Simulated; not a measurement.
# Gd2Au2O8, a composed functional: a self-consistent calculation at fixed positions

Program: an electronic-structure code (development build), plane waves with its own PAW datasets. The cell is a known structure type with other elements put in, at an estimated volume. It was generated, and needn't be a real material.

## Input

Lengths are in Å, energies in eV and positions fractional. Keys for the starting density, mixing and convergence are left out.

```yaml
crystal:
  lattice:
    - [-3.710202, 3.710202, 3.252349]
    - [3.710202, -3.710202, 3.252349]
    - [3.710202, 3.710202, -3.252349]
  atoms:
    - { symbol: Gd, position: [0.0, 0.0, 0.0] }
    - { symbol: Gd, position: [0.75, 0.25, 0.5] }
    - { symbol: Au, position: [0.5, 0.5, 0.0] }
    - { symbol: Au, position: [0.25, 0.75, 0.5] }
    - { symbol: O, position: [0.514, 0.332, 0.182] }
    - { symbol: O, position: [0.082, 0.4, 0.318] }
    - { symbol: O, position: [0.15, 0.332, 0.818] }
    - { symbol: O, position: [0.082, 0.764, 0.682] }
    - { symbol: O, position: [0.236, 0.918, 0.318] }
    - { symbol: O, position: [0.668, 0.486, 0.818] }
    - { symbol: O, position: [0.6, 0.918, 0.682] }
    - { symbol: O, position: [0.668, 0.85, 0.182] }
kpoints:
  mp_grid: { grid: [4, 4, 4], shift: [0.5, 0.5, 0.5] }
magnetization:
  spin_polarized: false
scf:
  occupations: { method: fermi_dirac }
  lower_state_search: standard
hamiltonian:
  pseudopotentials: { kind: paw }
  xc: { exchange: r2scan, correlation: pbesol }
basis:
  ecutwfc: 500
```

## Result

- Free energy: -49597.2455 eV per cell, -4133.1038 eV per atom (its zero depends on the PAW datasets)
- Energy extrapolated to zero smearing: -49597.0534 eV per cell
- Valence electrons: 122
- k-points at the start of the run: 32 (the crystal's symmetry wasn't imposed)
- Spin: not polarised

Electrons near each atom are the smooth valence density's integral over a sphere (radii in Å: Gd 1.40, Au 1.40, O 0.95). The spheres may overlap, only waves up to 11 Å⁻¹ are summed, and the values aren't ionic charges.

| Atom | Electrons |
|---|---|
| Gd 1 | 15.69 |
| Gd 2 | 15.69 |
| Au 3 | 19.92 |
| Au 4 | 19.92 |
| O 5 | 5.83 |
| O 6 | 5.83 |
| O 7 | 5.83 |
| O 8 | 5.83 |
| O 9 | 5.83 |
| O 10 | 5.83 |
| O 11 | 5.83 |
| O 12 | 5.83 |

Long-wave Fourier components of the smooth valence density, as its integral over the cell times exp(-iG·r), in electrons:

| h k l | d, Å | Re | Im |
|---|---|---|---|
| 0 1 -1 | 4.891 | -3.17 | -3.15 |
| 1 0 0 | 4.891 | -3.17 | -3.15 |
| 0 1 0 | 4.891 | -3.15 | 3.17 |
| 1 0 -1 | 4.891 | -3.15 | 3.17 |
| 1 -1 1 | 3.710 | 57.6 | 0.00 |
| 1 -1 -1 | 3.710 | 57.6 | 0.00 |
| 1 0 1 | 2.956 | -8.08 | 8.10 |
| 1 0 -2 | 2.956 | -8.10 | -8.08 |
| 0 1 1 | 2.956 | -8.10 | -8.08 |
| 0 1 -2 | 2.956 | -8.08 | 8.10 |
| 1 -2 0 | 2.956 | -8.10 | 8.08 |
| 1 -2 1 | 2.956 | -8.08 | -8.10 |
| 2 -1 0 | 2.956 | -8.08 | 8.10 |
| 2 -1 -1 | 2.956 | -8.10 | -8.08 |

This state isn't known to be the ground state.
